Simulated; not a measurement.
# Pt3S6K2, r2SCAN: a self-consistent calculation at fixed positions

Program: an electronic-structure code (development build), plane waves with its own PAW datasets. The cell is a crystal's, with a point defect. It was generated, and needn't be a real material.

## Input

Lengths are in Å, energies in eV and positions fractional. Keys for the starting density, mixing and convergence are left out.

```yaml
crystal:
  lattice:
    - [6.855081, 0.107705, 0.010656]
    - [-3.334265, 5.877031, -0.001581]
    - [-3.38675, 1.927043, 6.227937]
  atoms:
    - { symbol: Pt, position: [0.007483, 0.500264, 0.502142] }
    - { symbol: Pt, position: [0.499518, 0.008975, 0.501168] }
    - { symbol: Pt, position: [0.009669, 0.006144, 0.506151] }
    - { symbol: S, position: [0.720034, 0.281617, 0.677561] }
    - { symbol: S, position: [0.719357, 0.765068, 0.681365] }
    - { symbol: S, position: [0.241345, 0.274648, 0.690239] }
    - { symbol: S, position: [0.269287, 0.733538, 0.314842] }
    - { symbol: S, position: [0.767746, 0.729695, 0.313795] }
    - { symbol: S, position: [0.280138, 0.229369, 0.321788] }
    - { symbol: K, position: [0.702825, 0.30372, 0.100588] }
    - { symbol: K, position: [0.297866, 0.706881, 0.894717] }
kpoints:
  mp_grid: { grid: [3, 3, 3], shift: [0.0, 0.0, 0.0] }
magnetization:
  spin_polarized: false
scf:
  occupations: { method: fermi_dirac }
  lower_state_search: "off"
hamiltonian:
  pseudopotentials: { kind: paw }
  xc: r2scan
basis:
  ecutwfc: 500
```

## Result

- Free energy: -46134.6471 eV per cell, -4194.0588 eV per atom (its zero depends on the PAW datasets)
- Energy extrapolated to zero smearing: -46134.4937 eV per cell
- Valence electrons: 108
- k-points at the start of the run: 14
- Spin: not polarised

Electrons near each atom are the smooth valence density's integral over a sphere (radii in Å: Pt 1.40, S 1.32, K 1.40). The spheres may overlap, only waves up to 11 Å⁻¹ are summed, and the values aren't ionic charges.

| Atom | Electrons |
|---|---|
| Pt 1 | 17.29 |
| Pt 2 | 17.43 |
| Pt 3 | 17.26 |
| S 4 | 5.41 |
| S 5 | 5.36 |
| S 6 | 5.44 |
| S 7 | 5.42 |
| S 8 | 5.34 |
| S 9 | 5.51 |
| K 10 | 7.85 |
| K 11 | 7.86 |

Long-wave Fourier components of the smooth valence density, as its integral over the cell times exp(-iG·r), in electrons:

| h k l | d, Å | Re | Im |
|---|---|---|---|
| 0 0 1 | 6.232 | -47.6 | 1.12 |
| 1 0 0 | 5.732 | 8.71 | -1.78 |
| 0 1 0 | 5.649 | 9.38 | -1.16 |
| 1 -1 -1 | 5.583 | 9.13 | 0.27 |
| 1 0 -1 | 5.051 | -17.3 | 1.49 |
| 0 1 1 | 5.009 | -17.2 | 1.59 |
| 1 -1 0 | 4.966 | -17.3 | -1.83 |
| 1 0 1 | 3.697 | -13.7 | 1.50 |
| 0 1 -1 | 3.668 | -14.4 | 1.15 |
| 1 -1 -2 | 3.649 | -14.4 | 0.11 |
| 1 1 0 | 3.471 | -6.97 | -0.32 |
| 2 -1 -1 | 3.426 | -6.84 | -1.51 |
| 1 -2 -1 | 3.378 | -6.80 | 1.33 |
| 1 0 -2 | 3.171 | -2.52 | 0.05 |

This state isn't known to be the ground state.
